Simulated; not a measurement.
# EuRhIn4Si2, r2SCAN: a self-consistent calculation at fixed positions

Program: an electronic-structure code (development build), plane waves with its own PAW datasets. The cell is a known structure type with other elements put in, at an estimated volume. It was generated, and needn't be a real material.

## Input

Lengths are in Å, energies in eV and positions fractional. Keys for the starting density, mixing and convergence are left out.

```yaml
crystal:
  lattice:
    - [4.6016247, 0.0, 0.0]
    - [0.0, 4.6016247, 0.0]
    - [0.0, 0.0, 9.13382812]
  atoms:
    - { symbol: Eu, position: [0.0, 0.0, 0.5], spin: -4.0 }
    - { symbol: Rh, position: [0.0, 0.0, 0.0], spin: -3.39 }
    - { symbol: In, position: [0.0, 0.5, 0.168], spin: 0.6 }
    - { symbol: In, position: [0.5, 0.0, 0.168], spin: 0.6 }
    - { symbol: In, position: [0.0, 0.5, 0.832], spin: 0.6 }
    - { symbol: In, position: [0.5, 0.0, 0.832], spin: 0.6 }
    - { symbol: Si, position: [0.5, 0.5, 0.3574], spin: 0.6 }
    - { symbol: Si, position: [0.5, 0.5, 0.6426], spin: 0.6 }
kpoints:
  mp_grid: { grid: [4, 4, 2], shift: [0.5, 0.5, 0.0] }
magnetization:
  spin_polarized: true
scf:
  occupations: { method: cold, width: 0.0363 }
  lower_state_search: "off"
hamiltonian:
  pseudopotentials: { kind: paw }
  xc: r2scan
basis:
  ecutwfc: 500
```

## Result

- Free energy: -38923.2840 eV per cell, -4865.4105 eV per atom (its zero depends on the PAW datasets)
- Valence electrons: 94
- Spin: collinear
- Total spin moment of the cell: about -7.0 μB

Electrons near each atom are the smooth valence density's integral over a sphere (radii in Å: Eu 1.40, Rh 1.40, In 1.40, Si 1.40). The spheres may overlap, only waves up to 11 Å⁻¹ are summed, and the values aren't ionic charges. The spin moments are the program's own, from other spheres that don't overlap.

| Atom | Electrons | Spin moment, μB |
|---|---|---|
| Eu 1 | 14.73 | -6.91 |
| Rh 2 | 16.34 | 0.00 |
| In 3 | 11.47 | 0.01 |
| In 4 | 11.47 | 0.01 |
| In 5 | 11.47 | 0.01 |
| In 6 | 11.47 | 0.01 |
| Si 7 | 3.12 | 0.02 |
| Si 8 | 3.12 | 0.02 |

Long-wave Fourier components of the smooth valence density, as its integral over the cell times exp(-iG·r), in electrons:

| h k l | d, Å | Re | Im |
|---|---|---|---|
| 0 0 1 | 9.134 | 20.0 | 0.00 |
| 0 1 0 | 4.602 | 22.1 | 0.00 |
| 1 0 0 | 4.602 | 22.1 | 0.00 |
| 0 0 2 | 4.567 | 5.17 | 0.00 |
| 0 1 1 | 4.110 | 3.77 | 0.00 |
| 0 1 -1 | 4.110 | 3.77 | 0.00 |
| 1 0 1 | 4.110 | 3.77 | 0.00 |
| 1 0 -1 | 4.110 | 3.77 | 0.00 |
| 1 1 0 | 3.254 | -7.90 | 0.00 |
| 1 -1 0 | 3.254 | -7.90 | 0.00 |
| 0 1 2 | 3.241 | 22.4 | 0.00 |
| 0 1 -2 | 3.241 | 22.4 | 0.00 |
| 1 0 2 | 3.241 | 22.4 | 0.00 |
| 1 0 -2 | 3.241 | 22.4 | 0.00 |

This state isn't known to be the ground state.
